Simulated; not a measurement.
# PdEu, PBE: a self-consistent calculation at fixed positions

Program: an electronic-structure code (development build), plane waves with its own PAW datasets. The cell is a known structure type with other elements put in, at an estimated volume. It was generated, and needn't be a real material.

## Input

Lengths are in Å, energies in eV and positions fractional. Keys for the starting density, mixing and convergence are left out.

```yaml
crystal:
  lattice:
    - [3.60708072, 0.0, 0.0]
    - [0.0, 3.60708072, 0.0]
    - [0.0, 0.0, 3.60708072]
  atoms:
    - { symbol: Pd, position: [0.5, 0.5, 0.5] }
    - { symbol: Eu, position: [0.0, 0.0, 0.0] }
kpoints:
  mp_grid: { grid: [5, 5, 5], shift: [0.5, 0.5, 0.5] }
magnetization:
  spin_polarized: true
scf:
  occupations: { method: fermi_dirac }
hamiltonian:
  pseudopotentials: { kind: paw }
  xc: pbe
basis:
  ecutwfc: 420
```

## Result

- Free energy: -15740.7145 eV per cell, -7870.3572 eV per atom (its zero depends on the PAW datasets)
- Energy extrapolated to zero smearing: -15740.6594 eV per cell
- Valence electrons: 35
- k-points at the start of the run: 10
- Spin: collinear
- Total spin moment of the cell: about 6.8 μB

Electrons near each atom are the smooth valence density's integral over a sphere (radii in Å: Pd 1.40, Eu 1.40). The spheres may overlap, only waves up to 11 Å⁻¹ are summed, and the values aren't ionic charges. The spin moments are the program's own, from other spheres that don't overlap.

| Atom | Electrons | Spin moment, μB |
|---|---|---|
| Pd 1 | 17.26 | -0.06 |
| Eu 2 | 14.80 | 6.65 |

Long-wave Fourier components of the smooth valence density, as the integral over the cell of the density times exp(-iG·r), in electrons:

| h k l | d, Å | Re | Im |
|---|---|---|---|
| 0 0 1 | 3.607 | -2.11 | 0.00 |
| 0 1 0 | 3.607 | -2.11 | 0.00 |
| 1 0 0 | 3.607 | -2.11 | 0.00 |
| 0 1 1 | 2.551 | 18.3 | 0.00 |
| 0 1 -1 | 2.551 | 18.3 | 0.00 |
| 1 0 1 | 2.551 | 18.3 | 0.00 |
| 1 0 -1 | 2.551 | 18.3 | 0.00 |
| 1 1 0 | 2.551 | 18.3 | 0.00 |
| 1 -1 0 | 2.551 | 18.3 | 0.00 |
| 1 1 1 | 2.083 | -1.38 | 0.00 |
| 1 1 -1 | 2.083 | -1.38 | 0.00 |
| 1 -1 1 | 2.083 | -1.38 | 0.00 |
| 1 -1 -1 | 2.083 | -1.38 | 0.00 |
| 0 0 2 | 1.804 | 11.2 | 0.00 |

This state isn't known to be the ground state.
